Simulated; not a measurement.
# F6RuSn, PBE with spin-orbit coupling: a self-consistent calculation at fixed positions

Program: an electronic-structure code (development build), plane waves with its own PAW datasets. The cell is a known structure type with other elements put in, at an estimated volume. It was generated, and needn't be a real material.

## Input

Lengths are in Å, energies in eV and positions fractional. Keys for the starting density, mixing and convergence are left out.

```yaml
crystal:
  lattice:
    - [5.189389, 0.0, 0.0]
    - [-2.594695, 4.494145, 0.0]
    - [0.0, -2.996093, 4.625069]
  atoms:
    - { symbol: F, position: [0.421, 0.23, 0.249] }
    - { symbol: F, position: [0.019, 0.44, 0.249] }
    - { symbol: F, position: [0.809, 0.828, 0.249] }
    - { symbol: F, position: [0.579, 0.77, 0.751] }
    - { symbol: F, position: [0.981, 0.56, 0.751] }
    - { symbol: F, position: [0.191, 0.172, 0.751] }
    - { symbol: Ru, position: [0.5, 0.0, 0.5], spin: 2, spin_axis: [0.23809, 0.62945, -0.73967] }
    - { symbol: Sn, position: [0.0, 0.0, 0.0] }
kpoints:
  mp_grid: { grid: [4, 5, 4], shift: [0.0, 0.0, 0.5] }
magnetization:
  noncollinear: true
  spin_orbit: true
scf:
  occupations: { method: fermi_dirac }
hamiltonian:
  pseudopotentials: { kind: paw_fr }
  xc: pbe
basis:
  ecutwfc: 420
```

## Result

- Free energy: -16754.0466 eV per cell, -2094.2558 eV per atom (its zero depends on the PAW datasets)
- Energy extrapolated to zero smearing: -16753.9743 eV per cell
- Valence electrons: 72
- k-points at the start of the run: 40
- Spin: spinor wavefunctions
- Total spin moment of the cell: about (1.7, 3.5, 0.5) μB

Electrons near each atom are the smooth valence density's integral over a sphere (radii in Å: F 0.96, Ru 1.40, Sn 1.40). The spheres may overlap, only waves up to 11 Å⁻¹ are summed, and the values aren't ionic charges. The spin moments are the program's own, under a smooth weight round each atom that overlaps its neighbours', so an atom can show some of a neighbour's spin and they needn't add up to the total.

| Atom | Electrons | Spin moment (x, y, z), μB |
|---|---|---|
| F 1 | 6.71 | 0.04, 0.10, 0.01 |
| F 2 | 6.71 | 0.05, 0.10, 0.02 |
| F 3 | 6.71 | 0.05, 0.10, 0.01 |
| F 4 | 6.71 | 0.04, 0.10, 0.01 |
| F 5 | 6.71 | 0.05, 0.10, 0.02 |
| F 6 | 6.71 | 0.05, 0.10, 0.01 |
| Ru 7 | 14.24 | 1.24, 2.60, 0.40 |
| Sn 8 | 12.89 | 0.01, 0.02, 0.00 |

Long-wave Fourier components of the smooth valence density, as its integral over the cell times exp(-iG·r), in electrons:

| h k l | d, Å | Re | Im |
|---|---|---|---|
| 0 0 1 | 4.625 | -1.73 | 0.00 |
| 1 -1 0 | 4.276 | 4.06 | 0.00 |
| 0 1 -1 | 4.276 | 4.05 | 0.00 |
| 1 0 0 | 4.276 | 4.04 | 0.00 |
| 0 1 0 | 3.772 | 16.5 | 0.00 |
| 1 -1 1 | 3.772 | 16.5 | 0.00 |
| 1 0 -1 | 3.772 | 16.5 | 0.00 |
| 1 -1 -1 | 2.746 | 19.8 | 0.00 |
| 1 0 1 | 2.746 | 19.8 | 0.00 |
| 0 1 -2 | 2.746 | 19.8 | 0.00 |
| 1 -2 1 | 2.595 | 2.10 | 0.00 |
| 1 1 -1 | 2.595 | 2.11 | 0.00 |
| 2 -1 0 | 2.595 | 2.10 | 0.00 |
| 0 1 1 | 2.361 | -5.60 | 0.00 |

A later search on this cell and these settings reached a state 1.2 meV per atom lower, so the state above isn't the ground state.
